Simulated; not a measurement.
# As2Li2Be2Rb3H3, PBE: a self-consistent calculation at fixed positions

Program: an electronic-structure code (development build), plane waves with its own PAW datasets. The cell is a stack of two films. It was generated, and needn't be a real material.

## Input

Lengths are in Å, energies in eV and positions fractional. Keys for the starting density, mixing and convergence are left out.

```yaml
crystal:
  lattice:
    - [3.969728, -0.005574, -0.039274]
    - [0.007291, -5.183884, -0.020149]
    - [-0.122708, 0.048127, 12.31273]
  atoms:
    - { symbol: As, position: [0.302279, 0.187337, 0.094596] }
    - { symbol: As, position: [0.895338, 0.645138, 0.233746] }
    - { symbol: Li, position: [0.312879, 0.809737, 0.095795] }
    - { symbol: Li, position: [0.864274, 0.074187, 0.270258] }
    - { symbol: Be, position: [0.286635, 0.450679, 0.268254] }
    - { symbol: Be, position: [0.860843, 0.437766, 0.083771] }
    - { symbol: Rb, position: [0.896322, 0.383107, 0.450108] }
    - { symbol: Rb, position: [0.374665, 0.950194, 0.640608] }
    - { symbol: Rb, position: [0.943334, 0.512122, 0.864903] }
    - { symbol: H, position: [0.399992, 0.909, 0.420575] }
    - { symbol: H, position: [0.973612, 0.435343, 0.632121] }
    - { symbol: H, position: [0.435245, 0.975273, 0.851804] }
kpoints:
  mp_grid: { grid: [5, 4, 2], shift: [0.0, 0.5, 0.0] }
magnetization:
  spin_polarized: false
scf:
  occupations: { method: fermi_dirac }
  lower_state_search: "off"
hamiltonian:
  pseudopotentials: { kind: paw }
  xc: pbe
basis:
  ecutwfc: 420
```

## Result

- Free energy: -20153.2825 eV per cell, -1679.4402 eV per atom (its zero depends on the PAW datasets)
- Energy extrapolated to zero smearing: -20153.2431 eV per cell
- Valence electrons: 70
- k-points at the start of the run: 20
- Spin: not polarised

Electrons near each atom are the smooth valence density's integral over a sphere (radii in Å: As 1.40, Li 1.40, Be 1.31, Rb 1.40, H 0.66). The spheres may overlap, only waves up to 11 Å⁻¹ are summed, and the values aren't ionic charges.

| Atom | Electrons |
|---|---|
| As 1 | 14.20 |
| As 2 | 14.49 |
| Li 3 | 3.33 |
| Li 4 | 2.79 |
| Be 5 | 2.13 |
| Be 6 | 1.98 |
| Rb 7 | 7.55 |
| Rb 8 | 7.47 |
| Rb 9 | 7.46 |
| H 10 | 0.56 |
| H 11 | 0.62 |
| H 12 | 0.58 |

Long-wave Fourier components of the smooth valence density, as its integral over the cell times exp(-iG·r), in electrons:

| h k l | d, Å | Re | Im |
|---|---|---|---|
| 0 0 1 | 12.311 | 8.25 | -18.6 |
| 0 0 2 | 6.155 | -6.89 | -12.9 |
| 0 1 0 | 5.184 | -6.53 | -3.06 |
| 0 1 -1 | 4.791 | -0.40 | -9.48 |
| 0 1 1 | 4.764 | 0.32 | 1.00 |
| 0 0 3 | 4.104 | -8.80 | 0.85 |
| 0 1 -2 | 3.980 | 8.39 | -1.85 |
| 1 0 0 | 3.969 | 11.5 | -4.01 |
| 0 1 2 | 3.950 | 0.36 | -27.4 |
| 1 0 -1 | 3.800 | -4.64 | -0.57 |
| 1 0 1 | 3.756 | 1.97 | -16.9 |
| 1 0 -2 | 3.366 | 7.42 | -18.7 |
| 1 0 2 | 3.306 | -23.2 | 0.73 |
| 0 1 -3 | 3.230 | 27.2 | 8.97 |

This state isn't known to be the ground state.
